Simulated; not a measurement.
# SrCd2P2, HSE06: a self-consistent calculation at fixed positions

Program: an electronic-structure code (development build), plane waves with its own PAW datasets. The cell is a known structure type with other elements put in, at an estimated volume. It was generated, and needn't be a real material.

## Input

Lengths are in Å, energies in eV and positions fractional. Keys for the starting density, mixing and convergence are left out.

```yaml
crystal:
  lattice:
    - [2.194856, 3.801599, 0.0]
    - [-2.194856, 3.801599, 0.0]
    - [0.0, 0.0, 7.291639]
  atoms:
    - { symbol: Sr, position: [0.0, 0.0, 0.0] }
    - { symbol: Cd, position: [0.3333, 0.3334, 0.6308] }
    - { symbol: Cd, position: [0.6667, 0.6666, 0.3692] }
    - { symbol: P, position: [0.3333, 0.3334, 0.2508] }
    - { symbol: P, position: [0.6667, 0.6666, 0.7492] }
kpoints:
  mp_grid: { grid: [3, 3, 2], shift: [0, 0, 0] }
magnetization:
  spin_polarized: false
scf:
  occupations: { method: cold, width: 0.0318 }
hamiltonian:
  pseudopotentials: { kind: paw }
  xc: hse06
basis:
  ecutwfc: 420
```

## Result

The hybrid ran on the mesh above. Its free energy and density were then corrected to a 5×5×3 mesh, by adding the change that a PBE run showed between the two meshes.

- Free energy: -21578.7615 eV per cell, -4315.7523 eV per atom (its zero depends on the PAW datasets)
- Valence electrons: 60
- k-points at the start of the run: 8
- Spin: not polarised

Electrons near each atom are the smooth valence density's integral over a sphere (radii in Å: Sr 1.40, Cd 1.40, P 1.39). The spheres may overlap, only waves up to 11 Å⁻¹ are summed, and the values aren't ionic charges.

| Atom | Electrons |
|---|---|
| Sr 1 | 8.02 |
| Cd 2 | 18.74 |
| Cd 3 | 18.74 |
| P 4 | 4.49 |
| P 5 | 4.49 |

Long-wave Fourier components of the smooth valence density, as its integral over the cell times exp(-iG·r), in electrons:

| h k l | d, Å | Re | Im |
|---|---|---|---|
| 0 0 1 | 7.292 | -16.8 | 0.00 |
| 0 1 0 | 3.802 | -12.3 | 0.00 |
| 1 0 0 | 3.802 | -12.3 | 0.00 |
| 1 1 0 | 3.802 | -12.3 | 0.00 |
| 0 0 2 | 3.646 | -1.77 | 0.00 |
| 0 1 1 | 3.371 | 29.4 | 0.00 |
| 0 1 -1 | 3.371 | 0.73 | 0.00 |
| 1 0 1 | 3.371 | 29.4 | 0.00 |
| 1 0 -1 | 3.371 | 0.72 | 0.00 |
| 1 1 1 | 3.371 | 0.72 | 0.00 |
| 1 1 -1 | 3.371 | 29.4 | 0.00 |
| 0 1 2 | 2.631 | -15.1 | 0.00 |
| 0 1 -2 | 2.631 | 27.2 | 0.00 |
| 1 0 2 | 2.631 | -15.1 | 0.00 |

This state isn't known to be the ground state.
